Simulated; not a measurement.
# As2Zr6Fe, a composed functional +U: a self-consistent calculation at fixed positions

Program: an electronic-structure code (development build), plane waves with its own PAW datasets. The cell is a known structure type with other elements put in, at an estimated volume. It was generated, and needn't be a real material.

## Input

Lengths are in Å, energies in eV and positions fractional. Keys for the starting density, mixing and convergence are left out.

```yaml
crystal:
  lattice:
    - [7.281669, 0.0, 0.0]
    - [-3.640835, 6.306114, 0.0]
    - [0.0, 0.0, 3.40641]
  atoms:
    - { symbol: As, position: [0.3333, 0.6667, 0.5] }
    - { symbol: As, position: [0.6667, 0.3333, 0.5] }
    - { symbol: Zr, position: [0.5961, 0.0, 0.0] }
    - { symbol: Zr, position: [0.4039, 0.4039, 0.0] }
    - { symbol: Zr, position: [0.0, 0.5961, 0.0] }
    - { symbol: Zr, position: [0.2428, 0.0, 0.5] }
    - { symbol: Zr, position: [0.7572, 0.7572, 0.5] }
    - { symbol: Zr, position: [0.0, 0.2428, 0.5] }
    - { symbol: Fe, position: [0.0, 0.0, 0.0] }
kpoints:
  mp_grid: { grid: [3, 3, 5], shift: [0.0, 0.0, 0.0] }
magnetization:
  spin_polarized: false
scf:
  occupations: { method: gaussian, width: 0.0165 }
  lower_state_search: "off"
hamiltonian:
  pseudopotentials: { kind: paw }
  xc: { exchange: r2scan, correlation: pbe }
  hubbard:
    projectors: all-electron-ortho-atomic
    sites: [{ species: As, l: p, u_eff: 1.07 }]
basis:
  ecutwfc: 500
```

## Result

- Free energy: -39384.3847 eV per cell, -4376.0427 eV per atom (its zero depends on the PAW datasets)
- Energy extrapolated to zero smearing: -39384.3833 eV per cell
- Valence electrons: 118
- k-points at the start of the run: 12
- Spin: not polarised

Electrons near each atom are the smooth valence density's integral over a sphere (radii in Å: As 1.40, Zr 1.40, Fe 1.40). The spheres may overlap, only waves up to 11 Å⁻¹ are summed, and the values aren't ionic charges.

| Atom | Electrons |
|---|---|
| As 1 | 14.57 |
| As 2 | 14.57 |
| Zr 3 | 10.17 |
| Zr 4 | 10.17 |
| Zr 5 | 10.17 |
| Zr 6 | 10.40 |
| Zr 7 | 10.40 |
| Zr 8 | 10.40 |
| Fe 9 | 16.59 |

Eigenvalues of the Hubbard occupation matrices (for one spin):

- As 1 4p: 0.65 0.65 0.65
- As 2 4p: 0.65 0.65 0.65

Long-wave Fourier components of the smooth valence density, as its integral over the cell times exp(-iG·r), in electrons:

| h k l | d, Å | Re | Im |
|---|---|---|---|
| 0 1 0 | 6.306 | 5.76 | 0.00 |
| 1 0 0 | 6.306 | 5.76 | 0.00 |
| 1 -1 0 | 6.306 | 5.75 | 0.00 |
| 1 1 0 | 3.641 | 19.3 | 1.21 |
| 1 -2 0 | 3.641 | 19.3 | 1.21 |
| 2 -1 0 | 3.641 | 19.3 | -1.21 |
| 0 0 1 | 3.406 | -9.50 | 0.00 |
| 0 2 0 | 3.153 | 5.76 | 0.00 |
| 2 0 0 | 3.153 | 5.76 | 0.00 |
| 2 -2 0 | 3.153 | 5.78 | 0.00 |
| 0 1 1 | 2.997 | 11.4 | 0.00 |
| 0 1 -1 | 2.997 | 11.4 | 0.00 |
| 1 0 1 | 2.997 | 11.4 | 0.00 |
| 1 0 -1 | 2.997 | 11.4 | 0.00 |

This state isn't known to be the ground state.
